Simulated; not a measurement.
# CsClO4, a composed functional: a self-consistent calculation at fixed positions

Program: an electronic-structure code (development build), plane waves with its own PAW datasets. The cell is strained, with displaced atoms. It was generated, and needn't be a real material.

## Input

Lengths are in Å, energies in eV and positions fractional. Keys for the starting density, mixing and convergence are left out.

```yaml
crystal:
  lattice:
    - [0.006939, 3.945148, 3.923084]
    - [3.95482, 0.014828, 3.915195]
    - [3.943141, 3.92558, 0.026507]
  atoms:
    - { symbol: Cs, position: [0.506676, 0.497186, 0.485268] }
    - { symbol: Cl, position: [0.959819, 0.987547, 0.029246] }
    - { symbol: O, position: [0.074103, 0.169089, 0.156674] }
    - { symbol: O, position: [0.59033, 0.131866, 0.146834] }
    - { symbol: O, position: [0.147536, 0.139257, 0.602087] }
    - { symbol: O, position: [0.179022, 0.645067, 0.062071] }
kpoints:
  mp_grid: { grid: [4, 4, 4], shift: [0.5, 0.0, 0.5] }
magnetization:
  spin_polarized: false
scf:
  occupations: { method: fermi_dirac }
  lower_state_search: "off"
hamiltonian:
  pseudopotentials: { kind: paw }
  xc: { exchange: rpbe, correlation: pbe }
basis:
  ecutwfc: 420
```

## Result

- Free energy: -9029.1552 eV per cell, -1504.8592 eV per atom (its zero depends on the PAW datasets)
- Energy extrapolated to zero smearing: -9029.1192 eV per cell
- Valence electrons: 40
- k-points at the start of the run: 32
- Spin: not polarised

Electrons near each atom are the smooth valence density's integral over a sphere (radii in Å: Cs 1.40, Cl 1.28, O 0.95). The spheres may overlap, only waves up to 11 Å⁻¹ are summed, and the values aren't ionic charges.

| Atom | Electrons |
|---|---|
| Cs 1 | 6.72 |
| Cl 2 | 6.95 |
| O 3 | 5.34 |
| O 4 | 5.50 |
| O 5 | 5.34 |
| O 6 | 5.55 |

Long-wave Fourier components of the smooth valence density, as its integral over the cell times exp(-iG·r), in electrons:

| h k l | d, Å | Re | Im |
|---|---|---|---|
| 1 1 1 | 4.552 | 6.56 | 7.87 |
| 1 0 0 | 4.542 | 4.98 | -7.17 |
| 0 1 0 | 4.529 | 5.66 | -8.16 |
| 0 0 1 | 4.511 | 5.94 | -8.72 |
| 0 1 1 | 3.946 | 4.06 | 0.52 |
| 1 0 1 | 3.928 | 9.36 | 0.55 |
| 1 1 0 | 3.906 | 9.05 | 0.58 |
| 1 -1 0 | 2.785 | 4.48 | 2.26 |
| 1 2 1 | 2.782 | 5.40 | 2.67 |
| 1 1 2 | 2.782 | 5.09 | 2.43 |
| 2 1 1 | 2.782 | 4.72 | -3.14 |
| 1 0 -1 | 2.769 | 3.58 | -0.15 |
| 0 1 -1 | 2.757 | 5.61 | 3.58 |
| 1 2 2 | 2.380 | -3.34 | 5.32 |

This state isn't known to be the ground state.
